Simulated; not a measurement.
# S4Li2Nb2, PBE with spin-orbit coupling: a self-consistent calculation at fixed positions

Program: an electronic-structure code (development build), plane waves with its own PAW datasets. The cell is strained, with displaced atoms. It was generated, and needn't be a real material.

## Input

Lengths are in Å, energies in eV and positions fractional. Keys for the starting density, mixing and convergence are left out.

```yaml
crystal:
  lattice:
    - [1.629336, 2.849611, -0.005268]
    - [-1.642438, 2.857175, -0.014921]
    - [0.037385, -0.045141, 12.702905]
  atoms:
    - { symbol: S, position: [0.255855, 0.434698, 0.118301] }
    - { symbol: S, position: [0.601816, 0.71421, 0.622493] }
    - { symbol: S, position: [0.387443, 0.294168, 0.368249] }
    - { symbol: S, position: [0.746025, 0.642809, 0.869638] }
    - { symbol: Li, position: [0.046673, 0.986247, 0.001204] }
    - { symbol: Li, position: [0.912005, 0.066021, 0.492264] }
    - { symbol: Nb, position: [0.064317, 0.982909, 0.264284], spin: 1, spin_axis: [0.00294, -0.00355, 0.99999] }
    - { symbol: Nb, position: [0.935395, 0.067646, 0.750227], spin: 1, spin_axis: [0.00294, -0.00355, 0.99999] }
kpoints:
  mp_grid: { grid: [6, 6, 2], shift: [0.5, 0.0, 0.0] }
magnetization:
  noncollinear: true
  spin_orbit: true
scf:
  occupations: { method: fermi_dirac, width: 0.1357 }
hamiltonian:
  pseudopotentials: { kind: paw_fr }
  xc: pbe
basis:
  ecutwfc: 420
```

## Result

- Free energy: -13132.4124 eV per cell, -1641.5516 eV per atom (its zero depends on the PAW datasets)
- Energy extrapolated to zero smearing: -13132.3893 eV per cell
- Valence electrons: 56
- k-points at the start of the run: 72
- Spin: spinor wavefunctions, with every site's spin moment under 0.01 μB

Electrons near each atom are the smooth valence density's integral over a sphere (radii in Å: S 1.32, Li 1.40, Nb 1.40). The spheres may overlap, only waves up to 11 Å⁻¹ are summed, and the values aren't ionic charges.

| Atom | Electrons |
|---|---|
| S 1 | 5.46 |
| S 2 | 5.56 |
| S 3 | 5.90 |
| S 4 | 5.70 |
| Li 5 | 3.14 |
| Li 6 | 3.15 |
| Nb 7 | 11.74 |
| Nb 8 | 11.68 |

Long-wave Fourier components of the smooth valence density, as the integral over the cell of the density times exp(-iG·r), in electrons:

| h k l | d, Å | Re | Im |
|---|---|---|---|
| 0 0 1 | 12.703 | -0.94 | -0.03 |
| 0 0 2 | 6.351 | -16.9 | 2.16 |
| 0 0 3 | 4.234 | 2.74 | -0.86 |
| 0 0 4 | 3.176 | 6.19 | -3.89 |
| 1 1 0 | 2.853 | 11.4 | -1.42 |
| 0 1 0 | 2.844 | 10.7 | -1.56 |
| 1 0 0 | 2.833 | 11.1 | 0.32 |
| 1 1 -1 | 2.788 | -4.95 | 0.66 |
| 0 1 -1 | 2.780 | -0.28 | 1.43 |
| 1 1 1 | 2.780 | 2.77 | -0.29 |
| 0 1 1 | 2.770 | -4.05 | 1.18 |
| 1 0 1 | 2.766 | -7.93 | -1.34 |
| 1 0 -1 | 2.764 | 12.1 | -1.27 |
| 1 1 -2 | 2.610 | -7.32 | 1.36 |

This state isn't known to be the ground state.
